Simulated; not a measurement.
# Ag2Ga2S3, a composed functional: a self-consistent calculation at fixed positions

Program: an electronic-structure code (development build), plane waves with its own PAW datasets. The cell is a crystal's, with a point defect. It was generated, and needn't be a real material.

## Input

Lengths are in Å, energies in eV and positions fractional. Keys for the starting density, mixing and convergence are left out.

```yaml
crystal:
  lattice:
    - [-0.146617, 5.56967, -0.0309]
    - [5.695314, -0.146617, 0.039483]
    - [2.739027, 2.73917, -5.134475]
  atoms:
    - { symbol: Ag, position: [0.988557, 0.992764, 0.996868] }
    - { symbol: Ag, position: [0.736675, 0.259997, 0.499008] }
    - { symbol: Ga, position: [0.475841, 0.494692, 0.012898] }
    - { symbol: Ga, position: [0.239638, 0.75136, 0.503058] }
    - { symbol: S, position: [0.598115, 0.13584, 0.24785] }
    - { symbol: S, position: [0.865502, 0.81671, 0.766226] }
    - { symbol: S, position: [0.170741, 0.618275, 0.255395] }
kpoints:
  mp_grid: { grid: [2, 2, 2], shift: [0, 0, 0] }
magnetization:
  spin_polarized: false
scf:
  occupations: { method: cold, width: 0.0114 }
hamiltonian:
  pseudopotentials: { kind: paw }
  xc: { exchange: pbesol, correlation: pbesol, exx: { coeff: 0.202 } }
total_charge: -1
basis:
  ecutwfc: 420
```

## Result

The hybrid ran on the mesh above. Its free energy and density were then corrected to a 4×4×4 mesh, by adding the change that a PBEsol run showed between the two meshes.

- Free energy: -25246.4703 eV per cell, -3606.6386 eV per atom (its zero depends on the PAW datasets)
- Valence electrons: 83
- k-points at the start of the run: 8
- Spin: not polarised

Electrons near each atom are the smooth valence density's integral over a sphere (radii in Å: Ag 1.40, Ga 1.40, S 1.32). The spheres may overlap, only waves up to 11 Å⁻¹ are summed, and the values aren't ionic charges.

| Atom | Electrons |
|---|---|
| Ag 1 | 18.10 |
| Ag 2 | 18.10 |
| Ga 3 | 12.40 |
| Ga 4 | 12.36 |
| S 5 | 5.52 |
| S 6 | 5.57 |
| S 7 | 5.62 |

Long-wave Fourier components of the smooth valence density, as its integral over the cell times exp(-iG·r), in electrons:

| h k l | d, Å | Re | Im |
|---|---|---|---|
| 0 0 1 | 5.138 | 0.36 | -4.86 |
| 0 1 0 | 5.006 | 5.52 | -0.99 |
| 0 1 1 | 4.949 | 1.61 | 8.93 |
| 1 0 1 | 4.914 | 1.62 | 0.53 |
| 1 0 0 | 4.872 | 5.85 | 6.40 |
| 1 -1 0 | 4.085 | -3.56 | -2.05 |
| 1 1 1 | 3.878 | 3.42 | 0.63 |
| 1 -1 1 | 3.225 | 46.6 | 11.8 |
| 1 -1 -1 | 3.171 | 43.8 | -3.97 |
| 1 1 0 | 3.098 | 43.3 | 12.2 |
| 1 1 2 | 3.093 | 44.1 | -5.20 |
| 0 1 -1 | 2.952 | 7.32 | 1.81 |
| 1 0 2 | 2.931 | 1.48 | 4.33 |
| 0 1 2 | 2.917 | 2.03 | -3.41 |

This state isn't known to be the ground state.
